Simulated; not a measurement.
# YB2Ru3, PBE: a self-consistent calculation at fixed positions

Program: an electronic-structure code (development build), plane waves with its own PAW datasets. The cell is strained, with displaced atoms. It was generated, and needn't be a real material.

## Input

Lengths are in Å, energies in eV and positions fractional. Keys for the starting density, mixing and convergence are left out.

```yaml
crystal:
  lattice:
    - [5.598253, -0.091726, 0.028253]
    - [-2.878564, 4.741019, 0.024997]
    - [0.015608, 0.024957, 2.997123]
  atoms:
    - { symbol: "Y", position: [0.989229, 0.002393, 0.993186] }
    - { symbol: B, position: [0.333212, 0.665735, 0.985572] }
    - { symbol: B, position: [0.666859, 0.331599, 0.999533] }
    - { symbol: Ru, position: [0.5053, 0.996834, 0.513307] }
    - { symbol: Ru, position: [0.466482, 0.468321, 0.502992] }
    - { symbol: Ru, position: [0.01771, 0.524101, 0.50095] }
kpoints:
  mp_grid: { grid: [4, 4, 6], shift: [0.0, 0.5, 0.5] }
magnetization:
  spin_polarized: false
scf:
  occupations: { method: fermi_dirac }
  lower_state_search: "off"
hamiltonian:
  pseudopotentials: { kind: paw }
  xc: pbe
basis:
  ecutwfc: 420
```

## Result

- Free energy: -21799.0436 eV per cell, -3633.1739 eV per atom (its zero depends on the PAW datasets)
- Energy extrapolated to zero smearing: -21798.9695 eV per cell
- Valence electrons: 65
- k-points at the start of the run: 48
- Spin: not polarised

Electrons near each atom are the smooth valence density's integral over a sphere (radii in Å: Y 1.40, B 1.15, Ru 1.40). The spheres may overlap, only waves up to 11 Å⁻¹ are summed, and the values aren't ionic charges.

| Atom | Electrons |
|---|---|
| Y 1 | 9.01 |
| B 2 | 3.30 |
| B 3 | 3.09 |
| Ru 4 | 15.58 |
| Ru 5 | 15.48 |
| Ru 6 | 15.56 |

Long-wave Fourier components of the smooth valence density, as the integral over the cell of the density times exp(-iG·r), in electrons:

| h k l | d, Å | Re | Im |
|---|---|---|---|
| 1 -1 0 | 4.878 | -7.33 | 1.02 |
| 1 0 0 | 4.737 | -7.07 | -3.19 |
| 0 1 0 | 4.693 | -6.84 | -0.49 |
| 0 0 1 | 2.997 | -20.9 | 1.43 |
| 2 -1 0 | 2.798 | -1.77 | -1.42 |
| 1 -2 0 | 2.770 | -1.93 | 4.45 |
| 1 1 0 | 2.693 | -2.37 | 6.07 |
| 1 -1 1 | 2.554 | 11.2 | -0.29 |
| 1 0 1 | 2.553 | 11.3 | 1.98 |
| 1 -1 -1 | 2.553 | 11.5 | 0.62 |
| 0 1 1 | 2.545 | 11.0 | 0.77 |
| 1 0 -1 | 2.513 | 10.9 | 3.24 |
| 0 1 -1 | 2.506 | 11.0 | -0.44 |
| 2 -2 0 | 2.439 | 26.0 | 0.61 |

This state isn't known to be the ground state.
